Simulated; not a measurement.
# Te3Au2Cl2, PBE: a self-consistent calculation at fixed positions

Program: an electronic-structure code (development build), plane waves with its own PAW datasets. The cell is a crystal's, with a point defect. It was generated, and needn't be a real material.

## Input

Lengths are in Å, energies in eV and positions fractional. Keys for the starting density, mixing and convergence are left out.

```yaml
crystal:
  lattice:
    - [4.154273, 0.01505, 0.026637]
    - [2.054923, -6.018999, 0.006934]
    - [-0.058132, -0.009439, -8.850699]
  atoms:
    - { symbol: Te, position: [0.612104, 0.752734, 0.930296] }
    - { symbol: Te, position: [0.362719, 0.233392, 0.448096] }
    - { symbol: Te, position: [0.666545, 0.781298, 0.594211] }
    - { symbol: Au, position: [0.047002, 0.854813, 0.771858] }
    - { symbol: Au, position: [0.889067, 0.151041, 0.257073] }
    - { symbol: Cl, position: [0.873205, 0.250772, 0.69831] }
    - { symbol: Cl, position: [0.117951, 0.667992, 0.233301] }
kpoints:
  mp_grid: { grid: [5, 3, 2], shift: [0.5, 0.5, 0.0] }
magnetization:
  spin_polarized: false
scf:
  occupations: { method: fermi_dirac }
  lower_state_search: "off"
hamiltonian:
  pseudopotentials: { kind: paw }
  xc: pbe
basis:
  ecutwfc: 420
```

## Result

- Free energy: -49396.4748 eV per cell, -7056.6393 eV per atom (its zero depends on the PAW datasets)
- Energy extrapolated to zero smearing: -49396.4133 eV per cell
- Valence electrons: 100
- k-points at the start of the run: 16
- Spin: not polarised

Electrons near each atom are the smooth valence density's integral over a sphere (radii in Å: Te 1.40, Au 1.40, Cl 1.28). The spheres may overlap, only waves up to 11 Å⁻¹ are summed, and the values aren't ionic charges.

| Atom | Electrons |
|---|---|
| Te 1 | 14.07 |
| Te 2 | 13.89 |
| Te 3 | 14.14 |
| Au 4 | 18.18 |
| Au 5 | 17.66 |
| Cl 6 | 6.20 |
| Cl 7 | 6.09 |

Long-wave Fourier components of the smooth valence density, as its integral over the cell times exp(-iG·r), in electrons:

| h k l | d, Å | Re | Im |
|---|---|---|---|
| 0 0 1 | 8.850 | -12.6 | 9.28 |
| 0 1 0 | 6.026 | 21.1 | 12.4 |
| 0 1 1 | 4.986 | -34.0 | 21.8 |
| 0 1 -1 | 4.976 | 28.9 | 13.6 |
| 0 0 2 | 4.425 | -16.7 | 6.82 |
| 1 0 0 | 3.936 | 9.39 | 13.7 |
| 1 1 0 | 3.918 | 2.04 | 0.23 |
| 1 0 -1 | 3.614 | 8.38 | 6.21 |
| 1 1 -1 | 3.598 | 6.92 | -1.46 |
| 1 0 1 | 3.579 | 0.17 | 1.90 |
| 0 1 2 | 3.570 | -7.37 | 5.07 |
| 1 1 1 | 3.568 | 13.5 | -13.5 |
| 0 1 -2 | 3.563 | -15.9 | 0.41 |
| 0 2 0 | 3.013 | -39.2 | -0.77 |

This state isn't known to be the ground state.
